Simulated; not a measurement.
# S8Ag4, r2SCAN: a self-consistent calculation at fixed positions

Program: an electronic-structure code (development build), plane waves with its own PAW datasets. The cell is a known structure type with other elements put in, at an estimated volume. It was generated, and needn't be a real material.

## Input

Lengths are in Å, energies in eV and positions fractional. Keys for the starting density, mixing and convergence are left out.

```yaml
crystal:
  lattice:
    - [6.154429, 0.0, 0.0]
    - [0.0, 6.662688, 0.0]
    - [-0.934684, 0.0, 6.284115]
  atoms:
    - { symbol: S, position: [0.401, 0.109, 0.216] }
    - { symbol: S, position: [0.599, 0.609, 0.284] }
    - { symbol: S, position: [0.599, 0.891, 0.784] }
    - { symbol: S, position: [0.401, 0.391, 0.716] }
    - { symbol: Ag, position: [0.214, 0.447, 0.305] }
    - { symbol: Ag, position: [0.786, 0.947, 0.195] }
    - { symbol: Ag, position: [0.786, 0.553, 0.695] }
    - { symbol: Ag, position: [0.214, 0.053, 0.805] }
    - { symbol: S, position: [0.923, 0.27, 0.005] }
    - { symbol: S, position: [0.077, 0.77, 0.495] }
    - { symbol: S, position: [0.077, 0.73, 0.995] }
    - { symbol: S, position: [0.923, 0.23, 0.505] }
kpoints:
  mp_grid: { grid: [3, 3, 3], shift: [0.5, 0.5, 0.5] }
magnetization:
  spin_polarized: false
scf:
  occupations: { method: fermi_dirac, width: 0.038 }
  lower_state_search: "off"
hamiltonian:
  pseudopotentials: { kind: paw }
  xc: r2scan
basis:
  ecutwfc: 500
```

## Result

- Free energy: -37654.3275 eV per cell, -3137.8606 eV per atom (its zero depends on the PAW datasets)
- Energy extrapolated to zero smearing: -37654.2933 eV per cell
- Valence electrons: 124
- k-points at the start of the run: 10
- Spin: not polarised

Electrons near each atom are the smooth valence density's integral over a sphere (radii in Å: S 1.32, Ag 1.40). The spheres may overlap, only waves up to 11 Å⁻¹ are summed, and the values aren't ionic charges.

| Atom | Electrons |
|---|---|
| S 1 | 4.98 |
| S 2 | 4.98 |
| S 3 | 4.98 |
| S 4 | 4.98 |
| Ag 5 | 17.93 |
| Ag 6 | 17.93 |
| Ag 7 | 17.93 |
| Ag 8 | 17.93 |
| S 9 | 4.99 |
| S 10 | 4.99 |
| S 11 | 4.99 |
| S 12 | 4.99 |

Long-wave Fourier components of the smooth valence density, as its integral over the cell times exp(-iG·r), in electrons:

| h k l | d, Å | Re | Im |
|---|---|---|---|
| 1 0 0 | 6.088 | 16.4 | 0.00 |
| 0 1 1 | 4.572 | 20.6 | 0.00 |
| 0 1 -1 | 4.572 | 20.6 | 0.00 |
| 1 1 0 | 4.494 | -18.3 | 0.00 |
| 1 -1 0 | 4.494 | 18.3 | 0.00 |
| 1 1 -1 | 3.859 | -43.3 | 0.00 |
| 1 -1 -1 | 3.859 | -43.3 | 0.00 |
| 1 1 1 | 3.481 | 43.0 | 0.00 |
| 1 -1 1 | 3.481 | 43.0 | 0.00 |
| 0 2 0 | 3.331 | 33.2 | 0.00 |
| 0 0 2 | 3.142 | -38.9 | 0.00 |
| 2 0 0 | 3.044 | -36.5 | 0.00 |
| 1 0 -2 | 2.976 | -21.6 | 0.00 |
| 0 2 1 | 2.943 | 19.6 | 0.00 |

This state isn't known to be the ground state.
